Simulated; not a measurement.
# SrCrO3, PBE with spin-orbit coupling: a self-consistent calculation at fixed positions

Program: an electronic-structure code (development build), plane waves with its own PAW datasets. The cell is a known structure type with other elements put in, at an estimated volume. It was generated, and needn't be a real material.

## Input

Lengths are in Å, energies in eV and positions fractional. Keys for the starting density, mixing and convergence are left out.

```yaml
crystal:
  lattice:
    - [3.826485, 0.0, 0.0]
    - [0.0, 3.826485, 0.0]
    - [0.0, 0.0, 3.826485]
  atoms:
    - { symbol: Sr, position: [0.0, 0.0, 0.0] }
    - { symbol: Cr, position: [0.5, 0.5, 0.5], spin: 3, spin_axis: [0.0, 0.0, 1.0] }
    - { symbol: O, position: [0.0, 0.5, 0.5] }
    - { symbol: O, position: [0.5, 0.0, 0.5] }
    - { symbol: O, position: [0.5, 0.5, 0.0] }
kpoints:
  mp_grid: { grid: [5, 5, 5], shift: [0.5, 0.5, 0.5] }
magnetization:
  noncollinear: true
  spin_orbit: true
scf:
  occupations: { method: gaussian, width: 0.0378 }
hamiltonian:
  pseudopotentials: { kind: paw_fr }
  xc: pbe
basis:
  ecutwfc: 420
```

## Result

- Free energy: -8629.4662 eV per cell, -1725.8932 eV per atom (its zero depends on the PAW datasets)
- Energy extrapolated to zero smearing: -8629.4648 eV per cell
- Valence electrons: 42
- k-points at the start of the run: 18
- Spin: spinor wavefunctions
- Total spin moment of the cell: about (0.0, 0.0, 2.0) μB

Electrons near each atom are the smooth valence density's integral over a sphere (radii in Å: Sr 1.40, Cr 1.40, O 0.95). The spheres may overlap, only waves up to 11 Å⁻¹ are summed, and the values aren't ionic charges. The spin moments are the program's own, under a smooth weight round each atom that overlaps its neighbours', so an atom can show some of a neighbour's spin and they needn't add up to the total.

| Atom | Electrons | Spin moment (x, y, z), μB |
|---|---|---|
| Sr 1 | 8.10 | 0.00, 0.00, 0.01 |
| Cr 2 | 14.65 | 0.00, 0.00, 1.72 |
| O 3 | 5.72 | 0.00, 0.00, 0.23 |
| O 4 | 5.72 | 0.00, 0.00, 0.23 |
| O 5 | 5.72 | 0.00, 0.00, 0.23 |

Long-wave Fourier components of the smooth valence density, as its integral over the cell times exp(-iG·r), in electrons:

| h k l | d, Å | Re | Im |
|---|---|---|---|
| 0 0 1 | 3.826 | -9.63 | 0.00 |
| 0 1 0 | 3.826 | -9.63 | 0.00 |
| 1 0 0 | 3.826 | -9.63 | 0.00 |
| 0 1 1 | 2.706 | 8.44 | 0.00 |
| 0 1 -1 | 2.706 | 8.44 | 0.00 |
| 1 0 1 | 2.706 | 8.44 | 0.00 |
| 1 0 -1 | 2.706 | 8.44 | 0.00 |
| 1 1 0 | 2.706 | 8.44 | 0.00 |
| 1 -1 0 | 2.706 | 8.44 | 0.00 |
| 1 1 1 | 2.209 | 5.97 | 0.00 |
| 1 1 -1 | 2.209 | 5.97 | 0.00 |
| 1 -1 1 | 2.209 | 5.97 | 0.00 |
| 1 -1 -1 | 2.209 | 5.97 | 0.00 |
| 0 0 2 | 1.913 | 16.8 | 0.00 |

This state isn't known to be the ground state.
